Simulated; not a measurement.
# Ba3Zn2As4, r2SCAN: a self-consistent calculation at fixed positions

Program: an electronic-structure code (development build), plane waves with its own PAW datasets. The cell is strained, with displaced atoms. It was generated, and needn't be a real material.

## Input

Lengths are in Å, energies in eV and positions fractional. Keys for the starting density, mixing and convergence are left out.

```yaml
crystal:
  lattice:
    - [0.006301, 4.54367, 0.014066]
    - [8.528599, -2.259985, -0.017789]
    - [2.873373, -0.016801, -6.62678]
  atoms:
    - { symbol: Ba, position: [0.103539, 0.246755, 0.452126] }
    - { symbol: Ba, position: [0.796237, 0.719393, 0.559968] }
    - { symbol: Ba, position: [0.036129, 0.034242, 0.960055] }
    - { symbol: Zn, position: [0.343707, 0.649211, 0.938973] }
    - { symbol: Zn, position: [0.627984, 0.32051, 0.029304] }
    - { symbol: As, position: [0.176805, 0.417498, 0.781804] }
    - { symbol: As, position: [0.781256, 0.571955, 0.156037] }
    - { symbol: As, position: [0.466333, 0.922075, 0.702314] }
    - { symbol: As, position: [0.578256, 0.003744, 0.321107] }
kpoints:
  mp_grid: { grid: [4, 3, 3], shift: [0.5, 0.5, 0.0] }
magnetization:
  spin_polarized: false
scf:
  occupations: { method: cold, width: 0.1678 }
  lower_state_search: "off"
hamiltonian:
  pseudopotentials: { kind: paw }
  xc: r2scan
basis:
  ecutwfc: 500
```

## Result

- Free energy: -44010.6412 eV per cell, -4890.0712 eV per atom (its zero depends on the PAW datasets)
- Energy extrapolated to zero smearing: -44010.6412 eV per cell
- Valence electrons: 114
- k-points at the start of the run: 18
- Spin: not polarised

Electrons near each atom are the smooth valence density's integral over a sphere (radii in Å: Ba 1.40, Zn 1.40, As 1.40). The spheres may overlap, only waves up to 11 Å⁻¹ are summed, and the values aren't ionic charges.

| Atom | Electrons |
|---|---|
| Ba 1 | 7.37 |
| Ba 2 | 7.44 |
| Ba 3 | 7.41 |
| Zn 4 | 11.31 |
| Zn 5 | 11.05 |
| As 6 | 14.10 |
| As 7 | 14.00 |
| As 8 | 14.25 |
| As 9 | 14.14 |

Long-wave Fourier components of the smooth valence density, as its integral over the cell times exp(-iG·r), in electrons:

| h k l | d, Å | Re | Im |
|---|---|---|---|
| 0 1 0 | 7.823 | -3.33 | 2.51 |
| 0 0 1 | 6.623 | 14.4 | 7.35 |
| 0 1 1 | 6.491 | -25.4 | -5.13 |
| 1 0 0 | 4.369 | -15.6 | 3.93 |
| 1 -1 0 | 4.357 | -11.5 | 11.1 |
| 0 1 -1 | 4.282 | -16.8 | 0.28 |
| 0 2 1 | 4.176 | -18.2 | -10.9 |
| 0 2 0 | 3.912 | 17.5 | 4.16 |
| 1 -1 -1 | 3.853 | 23.2 | -7.58 |
| 1 0 1 | 3.838 | 27.3 | 0.79 |
| 0 1 2 | 3.610 | 1.07 | 4.49 |
| 1 0 -1 | 3.482 | -29.3 | -1.70 |
| 1 -1 1 | 3.459 | -20.0 | -10.5 |
| 1 1 0 | 3.434 | -19.0 | -5.86 |

This state isn't known to be the ground state.
